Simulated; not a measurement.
# N4Nd4, a composed functional: a self-consistent calculation at fixed positions

Program: an electronic-structure code (development build), plane waves with its own PAW datasets. The cell is strained, with displaced atoms. It was generated, and needn't be a real material.

## Input

Lengths are in Å, energies in eV and positions fractional. Keys for the starting density, mixing and convergence are left out.

```yaml
crystal:
  lattice:
    - [-2.393929, 5.023397, 2.362478]
    - [2.388202, -2.652156, 5.000143]
    - [2.473726, 2.588813, -0.074433]
  atoms:
    - { symbol: "N", position: [0.019518, 0.998559, 0.949848] }
    - { symbol: "N", position: [0.006356, 0.507495, 0.46118] }
    - { symbol: "N", position: [0.463871, 0.734944, 0.807331] }
    - { symbol: "N", position: [0.512699, 0.259606, 0.254731] }
    - { symbol: Nd, position: [0.245286, 0.376626, 0.857434] }
    - { symbol: Nd, position: [0.247665, 0.872156, 0.36941] }
    - { symbol: Nd, position: [0.778256, 0.122111, 0.588102] }
    - { symbol: Nd, position: [0.743889, 0.611382, 0.113527] }
kpoints:
  mp_grid: { grid: [3, 3, 5], shift: [0.0, 0.0, 0.5] }
magnetization:
  spin_polarized: false
scf:
  occupations: { method: fermi_dirac }
  lower_state_search: "off"
hamiltonian:
  pseudopotentials: { kind: paw }
  xc: { exchange: pbe, correlation: pbe }
basis:
  ecutwfc: 420
```

## Result

- Free energy: -30865.1830 eV per cell, -3858.1479 eV per atom (its zero depends on the PAW datasets)
- Energy extrapolated to zero smearing: -30864.2866 eV per cell
- Valence electrons: 76
- k-points at the start of the run: 23
- Spin: not polarised

Electrons near each atom are the smooth valence density's integral over a sphere (radii in Å: N 1.02, Nd 1.40). The spheres may overlap, only waves up to 11 Å⁻¹ are summed, and the values aren't ionic charges.

| Atom | Electrons |
|---|---|
| N 1 | 4.83 |
| N 2 | 4.82 |
| N 3 | 4.81 |
| N 4 | 4.77 |
| Nd 5 | 11.75 |
| Nd 6 | 11.79 |
| Nd 7 | 11.65 |
| Nd 8 | 11.69 |

Long-wave Fourier components of the smooth valence density, as its integral over the cell times exp(-iG·r), in electrons:

| h k l | d, Å | Re | Im |
|---|---|---|---|
| 0 1 0 | 6.026 | -1.47 | -0.10 |
| 1 0 0 | 5.630 | 2.11 | -1.62 |
| 1 -1 0 | 4.557 | 0.13 | 0.52 |
| 1 1 0 | 3.779 | 3.60 | -1.58 |
| 1 0 1 | 3.420 | 0.01 | 0.80 |
| 0 0 1 | 3.394 | 0.02 | -0.60 |
| 1 -1 1 | 3.127 | -0.92 | 2.53 |
| 0 2 0 | 3.013 | 1.33 | -0.41 |
| 0 1 1 | 2.960 | -1.73 | 2.79 |
| 0 1 -1 | 2.955 | -12.4 | 1.54 |
| 1 -2 0 | 2.888 | -11.3 | 1.94 |
| 1 1 1 | 2.842 | -11.1 | -2.34 |
| 2 0 0 | 2.815 | -11.0 | 0.96 |
| 2 -1 0 | 2.754 | 0.41 | 1.49 |

This state isn't known to be the ground state.
